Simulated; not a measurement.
# Tl2Br2, PBE: a self-consistent calculation at fixed positions

Program: an electronic-structure code (development build), plane waves with its own PAW datasets. The cell is a known structure type with other elements put in, then strained and with its atoms displaced. It was generated, and needn't be a real material.

## Input

Lengths are in Å, energies in eV and positions fractional. Keys for the starting density, mixing and convergence are left out.

```yaml
crystal:
  lattice:
    - [5.652141, -0.005929, 0.002464]
    - [-0.003823, 3.65759, 0.008483]
    - [0.002598, 0.013872, 5.981237]
  atoms:
    - { symbol: Tl, position: [0.227964, 0.998988, 0.213587] }
    - { symbol: Tl, position: [0.696148, 0.976138, 0.860026] }
    - { symbol: Br, position: [0.190099, 0.479232, 0.681457] }
    - { symbol: Br, position: [0.750428, 0.38561, 0.381611] }
kpoints:
  mp_grid: { grid: [3, 5, 3], shift: [0.5, 0.5, 0.5] }
magnetization:
  spin_polarized: false
scf:
  occupations: { method: fermi_dirac }
  lower_state_search: "off"
hamiltonian:
  pseudopotentials: { kind: paw }
  xc: pbe
basis:
  ecutwfc: 420
```

## Result

- Free energy: -28457.1982 eV per cell, -7114.2995 eV per atom (its zero depends on the PAW datasets)
- Energy extrapolated to zero smearing: -28457.1980 eV per cell
- Valence electrons: 40
- k-points at the start of the run: 23
- Spin: not polarised

Electrons near each atom are the smooth valence density's integral over a sphere (radii in Å: Tl 1.40, Br 1.40). The spheres may overlap, only waves up to 11 Å⁻¹ are summed, and the values aren't ionic charges.

| Atom | Electrons |
|---|---|
| Tl 1 | 11.12 |
| Tl 2 | 11.12 |
| Br 3 | 6.03 |
| Br 4 | 6.03 |

Long-wave Fourier components of the smooth valence density, as its integral over the cell times exp(-iG·r), in electrons:

| h k l | d, Å | Re | Im |
|---|---|---|---|
| 0 0 1 | 5.981 | 2.70 | -0.87 |
| 1 0 0 | 5.652 | -0.01 | -0.12 |
| 1 0 1 | 4.110 | -10.6 | -0.19 |
| 1 0 -1 | 4.106 | 5.99 | 3.80 |
| 0 1 0 | 3.658 | 9.65 | -1.77 |
| 0 1 1 | 3.127 | 7.38 | -0.39 |
| 0 1 -1 | 3.114 | 10.9 | 5.09 |
| 1 -1 0 | 3.074 | -3.10 | 0.59 |
| 1 1 0 | 3.068 | -1.77 | -0.39 |
| 0 0 2 | 2.991 | -9.10 | 4.39 |
| 2 0 0 | 2.826 | -15.7 | -7.53 |
| 1 -1 -1 | 2.738 | 14.8 | 3.99 |
| 1 1 1 | 2.735 | -15.6 | -2.67 |
| 1 -1 1 | 2.730 | -13.2 | 1.70 |

This state isn't known to be the ground state.
